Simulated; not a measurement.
# Y6Si2O2, PBE: a self-consistent calculation at fixed positions

Program: an electronic-structure code (development build), plane waves with its own PAW datasets. The cell is a known structure type with other elements put in, then strained and with its atoms displaced. It was generated, and needn't be a real material.

## Input

Lengths are in Å, energies in eV and positions fractional. Keys for the starting density, mixing and convergence are left out.

```yaml
crystal:
  lattice:
    - [-0.136598, 6.611491, 0.02934]
    - [6.591128, -0.136598, 0.009344]
    - [3.220657, 3.2167, -4.924268]
  atoms:
    - { symbol: "Y", position: [0.269376, 0.24854, 0.486795] }
    - { symbol: "Y", position: [0.757704, 0.767907, 0.507651] }
    - { symbol: "Y", position: [0.264286, 0.259234, 0.954926] }
    - { symbol: "Y", position: [0.221136, 0.711287, 0.034938] }
    - { symbol: "Y", position: [0.735938, 0.743976, 0.034886] }
    - { symbol: "Y", position: [0.766647, 0.286163, 0.964538] }
    - { symbol: Si, position: [0.224621, 0.740256, 0.526438] }
    - { symbol: Si, position: [0.742792, 0.215571, 0.534464] }
    - { symbol: O, position: [0.993181, 0.004676, 0.013753] }
    - { symbol: O, position: [0.493563, 0.481205, 0.01355] }
kpoints:
  mp_grid: { grid: [3, 4, 4], shift: [0.0, 0.0, 0.5] }
magnetization:
  spin_polarized: false
scf:
  occupations: { method: fermi_dirac }
  lower_state_search: "off"
hamiltonian:
  pseudopotentials: { kind: paw }
  xc: pbe
basis:
  ecutwfc: 420
```

## Result

- Free energy: -25506.4329 eV per cell, -2550.6433 eV per atom (its zero depends on the PAW datasets)
- Energy extrapolated to zero smearing: -25506.2774 eV per cell
- Valence electrons: 86
- k-points at the start of the run: 24
- Spin: not polarised

Electrons near each atom are the smooth valence density's integral over a sphere (radii in Å: Y 1.40, Si 1.40, O 0.95). The spheres may overlap, only waves up to 11 Å⁻¹ are summed, and the values aren't ionic charges.

| Atom | Electrons |
|---|---|
| Y 1 | 8.97 |
| Y 2 | 8.96 |
| Y 3 | 9.10 |
| Y 4 | 8.97 |
| Y 5 | 9.03 |
| Y 6 | 9.03 |
| Si 7 | 3.03 |
| Si 8 | 3.03 |
| O 9 | 5.72 |
| O 10 | 5.72 |

Long-wave Fourier components of the smooth valence density, as its integral over the cell times exp(-iG·r), in electrons:

| h k l | d, Å | Re | Im |
|---|---|---|---|
| 1 0 0 | 5.516 | 0.63 | 0.20 |
| 0 1 0 | 5.489 | -3.30 | -0.82 |
| 0 1 1 | 5.474 | 0.71 | -0.65 |
| 1 0 1 | 5.471 | 0.46 | 0.13 |
| 0 0 1 | 4.944 | 20.7 | 0.37 |
| 1 -1 0 | 4.764 | 21.2 | -0.70 |
| 1 1 1 | 4.571 | 20.6 | -1.69 |
| 1 -1 -1 | 3.438 | 0.12 | 1.29 |
| 1 -1 1 | 3.424 | 0.66 | -1.24 |
| 1 1 0 | 3.370 | -0.34 | 3.79 |
| 1 1 2 | 3.343 | 1.37 | -0.04 |
| 2 0 1 | 3.304 | 0.39 | -3.04 |
| 0 2 1 | 3.293 | 0.56 | -1.05 |
| 1 0 -1 | 2.959 | 1.25 | 0.11 |

This state isn't known to be the ground state.
